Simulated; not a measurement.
# Y2Si2O7, a composed functional: a self-consistent calculation at fixed positions

Program: an electronic-structure code (development build), plane waves with its own PAW datasets. The cell matches entry 2013549 of the Crystallography Open Database, at 1.006 times its volume per atom.

## Input

Lengths are in Å, energies in eV and positions fractional. Keys for the starting density, mixing and convergence are left out.

```yaml
crystal:
  lattice:
    - [3.44126792, 4.48876281, 0.0]
    - [3.44126792, -4.48876281, 0.0]
    - [0.96080565, 0.0, -4.62733332]
  atoms:
    - { symbol: "Y", position: [0.30621, 0.69379, 0.0] }
    - { symbol: "Y", position: [0.69379, 0.30621, 0.0] }
    - { symbol: Si, position: [0.21759, 0.21759, 0.5868] }
    - { symbol: Si, position: [0.78241, 0.78241, 0.4132] }
    - { symbol: O, position: [0.0, 0.0, 0.5] }
    - { symbol: O, position: [0.3794, 0.3794, 0.2847] }
    - { symbol: O, position: [0.6206, 0.6206, 0.7153] }
    - { symbol: O, position: [0.38491, 0.08649, 0.7774] }
    - { symbol: O, position: [0.91351, 0.61509, 0.2226] }
    - { symbol: O, position: [0.61509, 0.91351, 0.2226] }
    - { symbol: O, position: [0.08649, 0.38491, 0.7774] }
kpoints:
  mp_grid: { grid: [4, 4, 4], shift: [0.0, 0.0, 0.0] }
magnetization:
  spin_polarized: false
scf:
  occupations: { method: fermi_dirac }
  lower_state_search: "off"
hamiltonian:
  pseudopotentials: { kind: paw }
  xc:
    exchange: { pbe: { weight: 1.0, kappa: 1.238, mu: 0.1043 } }
    correlation: pbe
basis:
  ecutwfc: 420
```

## Result

- Free energy: -12710.0532 eV per cell, -1155.4594 eV per atom (its zero depends on the PAW datasets)
- Energy extrapolated to zero smearing: -12710.0532 eV per cell
- Valence electrons: 72
- k-points at the start of the run: 24
- Spin: not polarised

Electrons near each atom are the smooth valence density's integral over a sphere (radii in Å: Y 1.40, Si 1.40, O 0.95). The spheres may overlap, only waves up to 11 Å⁻¹ are summed, and the values aren't ionic charges.

| Atom | Electrons |
|---|---|
| Y 1 | 9.01 |
| Y 2 | 9.01 |
| Si 3 | 7.22 |
| Si 4 | 7.22 |
| O 5 | 5.95 |
| O 6 | 5.86 |
| O 7 | 5.86 |
| O 8 | 5.84 |
| O 9 | 5.84 |
| O 10 | 5.84 |
| O 11 | 5.84 |

Long-wave Fourier components of the smooth valence density, as its integral over the cell times exp(-iG·r), in electrons:

| h k l | d, Å | Re | Im |
|---|---|---|---|
| 0 1 0 | 5.389 | -6.11 | 0.00 |
| 1 0 0 | 5.389 | -6.11 | 0.00 |
| 0 0 1 | 4.627 | 7.57 | 0.00 |
| 1 -1 0 | 4.489 | 2.53 | 0.00 |
| 0 1 1 | 3.832 | -1.80 | 0.00 |
| 1 0 1 | 3.832 | -1.80 | 0.00 |
| 1 1 0 | 3.369 | -4.34 | 0.00 |
| 0 1 -1 | 3.259 | -13.3 | 0.00 |
| 1 0 -1 | 3.259 | -13.3 | 0.00 |
| 1 -1 1 | 3.222 | -18.2 | 0.00 |
| 1 -1 -1 | 3.222 | -18.2 | 0.00 |
| 1 1 1 | 3.033 | 16.9 | 0.00 |
| 1 -2 0 | 2.735 | 5.15 | 0.00 |
| 2 -1 0 | 2.735 | 5.15 | 0.00 |

This state isn't known to be the ground state.
